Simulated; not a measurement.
# InKRb2F6, a composed functional: a self-consistent calculation at fixed positions

Program: an electronic-structure code (development build), plane waves with its own PAW datasets. The cell is a slab in vacuum. It was generated, and needn't be a real material.

## Input

Lengths are in Å, energies in eV and positions fractional. Keys for the starting density, mixing and convergence are left out.

```yaml
crystal:
  lattice:
    - [6.288257, 0.0, 0.0]
    - [3.133411, 5.438815, 0.0]
    - [0.0, 0.0, 21.19549225]
  atoms:
    - { symbol: In, position: [0.014525, 0.045845, 0.40102867] }
    - { symbol: K, position: [0.709751, 0.721069, 0.50816115] }
    - { symbol: Rb, position: [0.320129, 0.420604, 0.45224715] }
    - { symbol: Rb, position: [0.096551, 0.99723, 0.57702196] }
    - { symbol: F, position: [0.475619, 0.52564, 0.59897133] }
    - { symbol: F, position: [0.890011, 0.906102, 0.45058618] }
    - { symbol: F, position: [0.885931, 0.356497, 0.45386286] }
    - { symbol: F, position: [0.524684, 0.051306, 0.59347928] }
    - { symbol: F, position: [0.271257, 0.900874, 0.45218077] }
    - { symbol: F, position: [0.090529, 0.494719, 0.59609443] }
kpoints:
  mp_grid: { grid: [4, 4, 1], shift: [0.5, 0.0, 0.0] }
magnetization:
  spin_polarized: false
scf:
  occupations: { method: methfessel_paxton, width: 0.1363 }
  lower_state_search: "off"
hamiltonian:
  pseudopotentials: { kind: paw }
  xc: { exchange: { rpw86: 0.49, pbe: 0.51 }, correlation: pbe }
efield:
  axis: 3
  dipole_correction: true
basis:
  ecutwfc: 420
```

## Result

- Free energy: -18608.7424 eV per cell, -1860.8742 eV per atom (its zero depends on the PAW datasets)
- Energy extrapolated to zero smearing: -18608.7338 eV per cell
- Valence electrons: 82
- k-points at the start of the run: 8
- Spin: not polarised

Electrons near each atom are the smooth valence density's integral over a sphere (radii in Å: In 1.40, K 1.40, Rb 1.40, F 0.96). The spheres may overlap, only waves up to 11 Å⁻¹ are summed, and the values aren't ionic charges.

| Atom | Electrons |
|---|---|
| In 1 | 12.57 |
| K 2 | 7.94 |
| Rb 3 | 7.43 |
| Rb 4 | 7.44 |
| F 5 | 6.47 |
| F 6 | 6.84 |
| F 7 | 6.72 |
| F 8 | 6.51 |
| F 9 | 6.84 |
| F 10 | 6.47 |

Long-wave Fourier components of the smooth valence density, as its integral over the cell times exp(-iG·r), in electrons:

| h k l | d, Å | Re | Im |
|---|---|---|---|
| 0 0 1 | 21.195 | -72.6 | 0.40 |
| 0 0 2 | 10.598 | 48.1 | 0.64 |
| 0 0 3 | 7.065 | -17.6 | -4.14 |
| 1 0 0 | 5.449 | 13.1 | -5.36 |
| 1 1 0 | 5.439 | 8.77 | -3.78 |
| 0 1 0 | 5.439 | 9.54 | 2.06 |
| 0 0 4 | 5.299 | -8.96 | 10.1 |
| 1 0 1 | 5.277 | -9.65 | -6.04 |
| 1 0 -1 | 5.277 | -13.1 | 13.8 |
| 1 1 1 | 5.269 | -10.5 | -3.87 |
| 1 1 -1 | 5.269 | -2.94 | 11.4 |
| 0 1 1 | 5.268 | -9.68 | -10.2 |
| 0 1 -1 | 5.268 | -6.42 | 4.53 |
| 1 0 2 | 4.846 | 4.43 | 16.0 |

This state isn't known to be the ground state.
